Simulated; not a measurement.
# TmPd3, r2SCAN: a self-consistent calculation at fixed positions

Program: an electronic-structure code (development build), plane waves with its own PAW datasets. The cell is a known structure type with other elements put in, at an estimated volume. It was generated, and needn't be a real material.

## Input

Lengths are in Å, energies in eV and positions fractional. Keys for the starting density, mixing and convergence are left out.

```yaml
crystal:
  lattice:
    - [3.964543, 0.0, 0.0]
    - [0.0, 3.964543, 0.0]
    - [0.0, 0.0, 3.964543]
  atoms:
    - { symbol: Tm, position: [0.0, 0.0, 0.0] }
    - { symbol: Pd, position: [0.0, 0.5, 0.5] }
    - { symbol: Pd, position: [0.5, 0.0, 0.5] }
    - { symbol: Pd, position: [0.5, 0.5, 0.0] }
kpoints:
  mp_grid: { grid: [5, 5, 5], shift: [0.5, 0.5, 0.5] }
magnetization:
  spin_polarized: false
scf:
  occupations: { method: fermi_dirac, width: 0.0184 }
  lower_state_search: standard
hamiltonian:
  pseudopotentials: { kind: paw }
  xc: r2scan
basis:
  ecutwfc: 500
```

## Result

- Free energy: -33881.6709 eV per cell, -8470.4177 eV per atom (its zero depends on the PAW datasets)
- Energy extrapolated to zero smearing: -33881.6552 eV per cell
- Valence electrons: 77
- k-points at the start of the run: 63 (the crystal's symmetry wasn't imposed)
- Spin: not polarised

Electrons near each atom are the smooth valence density's integral over a sphere (radii in Å: Tm 1.40, Pd 1.40). The spheres may overlap, only waves up to 11 Å⁻¹ are summed, and the values aren't ionic charges.

| Atom | Electrons |
|---|---|
| Tm 1 | 21.13 |
| Pd 2 | 17.52 |
| Pd 3 | 17.52 |
| Pd 4 | 17.52 |

Long-wave Fourier components of the smooth valence density, as its integral over the cell times exp(-iG·r), in electrons:

| h k l | d, Å | Re | Im |
|---|---|---|---|
| 0 0 1 | 3.965 | 4.11 | 0.00 |
| 0 1 0 | 3.965 | 4.11 | 0.00 |
| 1 0 0 | 3.965 | 4.11 | 0.00 |
| 0 1 1 | 2.803 | 4.07 | 0.00 |
| 0 1 -1 | 2.803 | 4.07 | 0.00 |
| 1 0 1 | 2.803 | 4.07 | 0.00 |
| 1 0 -1 | 2.803 | 4.07 | 0.00 |
| 1 1 0 | 2.803 | 4.07 | 0.00 |
| 1 -1 0 | 2.803 | 4.07 | 0.00 |
| 1 1 1 | 2.289 | 39.8 | 0.00 |
| 1 1 -1 | 2.289 | 39.8 | 0.00 |
| 1 -1 1 | 2.289 | 39.8 | 0.00 |
| 1 -1 -1 | 2.289 | 39.8 | 0.00 |
| 0 0 2 | 1.982 | 33.4 | 0.00 |

This state isn't known to be the ground state.
